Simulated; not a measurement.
# Bi4Pb2CdS9, r2SCAN: a self-consistent calculation at fixed positions

Program: an electronic-structure code (development build), plane waves with its own PAW datasets. The cell is strained, with displaced atoms. It was generated, and needn't be a real material.

## Input

Lengths are in Å, energies in eV and positions fractional. Keys for the starting density, mixing and convergence are left out.

```yaml
crystal:
  lattice:
    - [0.012156, 3.914558, 0.003035]
    - [6.438404, -1.937342, 0.000538]
    - [2.539701, -0.003423, -14.668074]
  atoms:
    - { symbol: Bi, position: [0.7283, 0.485642, 0.864753] }
    - { symbol: Bi, position: [0.234109, 0.510372, 0.118079] }
    - { symbol: Bi, position: [0.375859, 0.69444, 0.574123] }
    - { symbol: Bi, position: [0.652932, 0.298078, 0.434568] }
    - { symbol: Pb, position: [0.035292, 0.080996, 0.686236] }
    - { symbol: Pb, position: [0.964943, 0.917417, 0.312546] }
    - { symbol: Cd, position: [0.017143, 0.028321, 0.015354] }
    - { symbol: S, position: [0.638951, 0.290275, 0.04713] }
    - { symbol: S, position: [0.376541, 0.790301, 0.982419] }
    - { symbol: S, position: [0.171884, 0.263944, 0.845573] }
    - { symbol: S, position: [0.897083, 0.786154, 0.168305] }
    - { symbol: S, position: [0.990218, 0.009685, 0.502662] }
    - { symbol: S, position: [0.772746, 0.411594, 0.606707] }
    - { symbol: S, position: [0.271089, 0.598498, 0.392985] }
    - { symbol: S, position: [0.449963, 0.831253, 0.714871] }
    - { symbol: S, position: [0.642107, 0.171146, 0.264829] }
kpoints:
  mp_grid: { grid: [5, 3, 2], shift: [0.0, 0.5, 0.0] }
magnetization:
  spin_polarized: false
scf:
  occupations: { method: fermi_dirac }
  lower_state_search: "off"
hamiltonian:
  pseudopotentials: { kind: paw }
  xc: r2scan
basis:
  ecutwfc: 500
```

## Result

- Free energy: -89910.4027 eV per cell, -5619.4002 eV per atom (its zero depends on the PAW datasets)
- Energy extrapolated to zero smearing: -89910.3746 eV per cell
- Valence electrons: 162
- k-points at the start of the run: 16
- Spin: not polarised

Electrons near each atom are the smooth valence density's integral over a sphere (radii in Å: Bi 1.40, Pb 1.40, Cd 1.40, S 1.32). The spheres may overlap, only waves up to 11 Å⁻¹ are summed, and the values aren't ionic charges.

| Atom | Electrons |
|---|---|
| Bi 1 | 12.79 |
| Bi 2 | 12.72 |
| Bi 3 | 12.83 |
| Bi 4 | 12.70 |
| Pb 5 | 12.11 |
| Pb 6 | 12.17 |
| Cd 7 | 18.76 |
| S 8 | 5.38 |
| S 9 | 5.42 |
| S 10 | 5.53 |
| S 11 | 5.44 |
| S 12 | 5.40 |
| S 13 | 5.40 |
| S 14 | 5.33 |
| S 15 | 5.58 |
| S 16 | 5.40 |

Long-wave Fourier components of the smooth valence density, as its integral over the cell times exp(-iG·r), in electrons:

| h k l | d, Å | Re | Im |
|---|---|---|---|
| 0 0 1 | 14.669 | 3.78 | -1.54 |
| 0 0 2 | 7.334 | 19.6 | -7.44 |
| 0 1 0 | 6.350 | 7.39 | -3.60 |
| 0 1 1 | 6.227 | 3.58 | -7.32 |
| 0 1 -1 | 5.496 | -1.87 | 0.41 |
| 0 1 2 | 5.265 | 9.95 | -7.40 |
| 0 0 3 | 4.890 | 15.6 | -6.55 |
| 0 1 -2 | 4.441 | -13.2 | -0.12 |
| 0 1 3 | 4.239 | 26.7 | 0.84 |
| 1 0 0 | 3.748 | 17.8 | 0.45 |
| 1 -1 0 | 3.734 | 15.5 | 3.21 |
| 1 0 1 | 3.674 | 15.2 | -9.35 |
| 0 0 4 | 3.667 | -5.06 | -9.01 |
| 1 -1 -1 | 3.664 | 16.9 | -2.72 |

This state isn't known to be the ground state.
